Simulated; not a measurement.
# Pd6Sc2, a composed functional: a self-consistent calculation at fixed positions

Program: an electronic-structure code (development build), plane waves with its own PAW datasets. The cell is strained, with displaced atoms. It was generated, and needn't be a real material.

## Input

Lengths are in Å, energies in eV and positions fractional. Keys for the starting density, mixing and convergence are left out.

```yaml
crystal:
  lattice:
    - [8.139297, 0.001443, -0.004104]
    - [0.000722, 4.072817, 0.00171]
    - [-0.002052, 0.00171, 4.068929]
  atoms:
    - { symbol: Pd, position: [0.997243, 0.528434, 0.512727] }
    - { symbol: Pd, position: [0.497143, 0.489741, 0.472709] }
    - { symbol: Pd, position: [0.240325, 0.988303, 0.485554] }
    - { symbol: Pd, position: [0.746566, 0.981463, 0.499526] }
    - { symbol: Pd, position: [0.253038, 0.537193, 0.949428] }
    - { symbol: Pd, position: [0.764211, 0.461113, 0.982452] }
    - { symbol: Sc, position: [0.990432, 0.021171, 0.966426] }
    - { symbol: Sc, position: [0.478643, 0.038405, 0.006443] }
kpoints:
  mp_grid: { grid: [3, 5, 5], shift: [0.0, 0.0, 0.5] }
magnetization:
  spin_polarized: false
scf:
  occupations: { method: fermi_dirac }
  lower_state_search: "off"
hamiltonian:
  pseudopotentials: { kind: paw }
  xc:
    exchange: { pbe: { weight: 1.0, kappa: 1.191, mu: 0.1177 } }
    correlation: pbesol
basis:
  ecutwfc: 420
```

## Result

- Free energy: -45648.2320 eV per cell, -5706.0290 eV per atom (its zero depends on the PAW datasets)
- Energy extrapolated to zero smearing: -45648.1571 eV per cell
- Valence electrons: 130
- k-points at the start of the run: 38
- Spin: not polarised

Electrons near each atom are the smooth valence density's integral over a sphere (radii in Å: Pd 1.40, Sc 1.40). The spheres may overlap, only waves up to 11 Å⁻¹ are summed, and the values aren't ionic charges.

| Atom | Electrons |
|---|---|
| Pd 1 | 17.34 |
| Pd 2 | 17.28 |
| Pd 3 | 17.33 |
| Pd 4 | 17.28 |
| Pd 5 | 17.34 |
| Pd 6 | 17.30 |
| Sc 7 | 9.65 |
| Sc 8 | 9.59 |

Long-wave Fourier components of the smooth valence density, as its integral over the cell times exp(-iG·r), in electrons:

| h k l | d, Å | Re | Im |
|---|---|---|---|
| 1 0 0 | 8.139 | 1.92 | -0.78 |
| 0 1 0 | 4.073 | -11.9 | 1.17 |
| 2 0 0 | 4.070 | -12.6 | 4.78 |
| 0 0 1 | 4.069 | -13.2 | 4.67 |
| 1 1 0 | 3.643 | 5.52 | 3.24 |
| 1 -1 0 | 3.642 | -5.48 | -4.14 |
| 1 0 -1 | 3.641 | -1.15 | -5.26 |
| 1 0 1 | 3.638 | 1.50 | 5.08 |
| 0 1 1 | 2.880 | -10.4 | -9.49 |
| 2 1 0 | 2.879 | -10.3 | -5.67 |
| 2 0 -1 | 2.879 | -9.36 | 9.48 |
| 2 -1 0 | 2.878 | -12.3 | 0.28 |
| 0 1 -1 | 2.877 | -9.14 | -2.28 |
| 2 0 1 | 2.876 | -10.4 | 2.14 |

This state isn't known to be the ground state.
